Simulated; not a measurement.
# VGa2, PBE with spin-orbit coupling: a self-consistent calculation at fixed positions

Program: an electronic-structure code (development build), plane waves with its own PAW datasets. The cell is a known structure type with other elements put in, then strained and with its atoms displaced. It was generated, and needn't be a real material.

## Input

Lengths are in Å, energies in eV and positions fractional. Keys for the starting density, mixing and convergence are left out.

```yaml
crystal:
  lattice:
    - [-0.032144, 3.221356, 3.401388]
    - [3.223926, 0.014391, 3.354853]
    - [3.295403, 3.246298, -0.057086]
  atoms:
    - { symbol: V, position: [0.036166, 0.014609, 0.985449], spin: 2, spin_axis: [-0.4408, 0.80246, -0.40218] }
    - { symbol: Ga, position: [0.253407, 0.274933, 0.238832] }
    - { symbol: Ga, position: [0.741861, 0.743193, 0.759659] }
kpoints:
  mp_grid: { grid: [5, 5, 5], shift: [0.0, 0.5, 0.0] }
magnetization:
  noncollinear: true
  spin_orbit: true
scf:
  occupations: { method: fermi_dirac }
hamiltonian:
  pseudopotentials: { kind: paw_fr }
  xc: pbe
basis:
  ecutwfc: 420
```

## Result

- Free energy: -10477.1427 eV per cell, -3492.3809 eV per atom (its zero depends on the PAW datasets)
- Energy extrapolated to zero smearing: -10477.0805 eV per cell
- Valence electrons: 39
- k-points at the start of the run: 125
- Spin: spinor wavefunctions
- Total spin moment of the cell: about (-1.1, 2.0, -1.0) μB

Electrons near each atom are the smooth valence density's integral over a sphere (radii in Å: V 1.40, Ga 1.40). The spheres may overlap, only waves up to 11 Å⁻¹ are summed, and the values aren't ionic charges. The spin moments are the program's own, under a smooth weight round each atom that overlaps its neighbours', so an atom can show some of a neighbour's spin and they needn't add up to the total.

| Atom | Electrons | Spin moment (x, y, z), μB |
|---|---|---|
| V 1 | 11.81 | -0.89, 1.62, -0.81 |
| Ga 2 | 11.76 | 0.00, 0.00, 0.00 |
| Ga 3 | 11.76 | 0.00, 0.00, 0.00 |

Long-wave Fourier components of the smooth valence density, as its integral over the cell times exp(-iG·r), in electrons:

| h k l | d, Å | Re | Im |
|---|---|---|---|
| 0 0 1 | 3.869 | 11.0 | 0.91 |
| 1 0 0 | 3.829 | 8.60 | -2.22 |
| 1 1 1 | 3.784 | 10.7 | -2.24 |
| 0 1 0 | 3.760 | 7.44 | -0.77 |
| 1 1 0 | 3.405 | -10.5 | -2.08 |
| 0 1 1 | 3.274 | -10.0 | 0.99 |
| 1 0 1 | 3.226 | -10.1 | -1.58 |
| 1 0 -1 | 2.398 | 22.3 | -2.00 |
| 0 1 -1 | 2.346 | 22.0 | -2.18 |
| 2 1 1 | 2.339 | 21.5 | -3.31 |
| 1 2 1 | 2.325 | 21.5 | -3.53 |
| 1 1 2 | 2.312 | 22.1 | -1.41 |
| 1 -1 0 | 2.284 | 21.7 | 0.20 |
| 1 1 -1 | 2.058 | 2.61 | -2.28 |

This state isn't known to be the ground state.
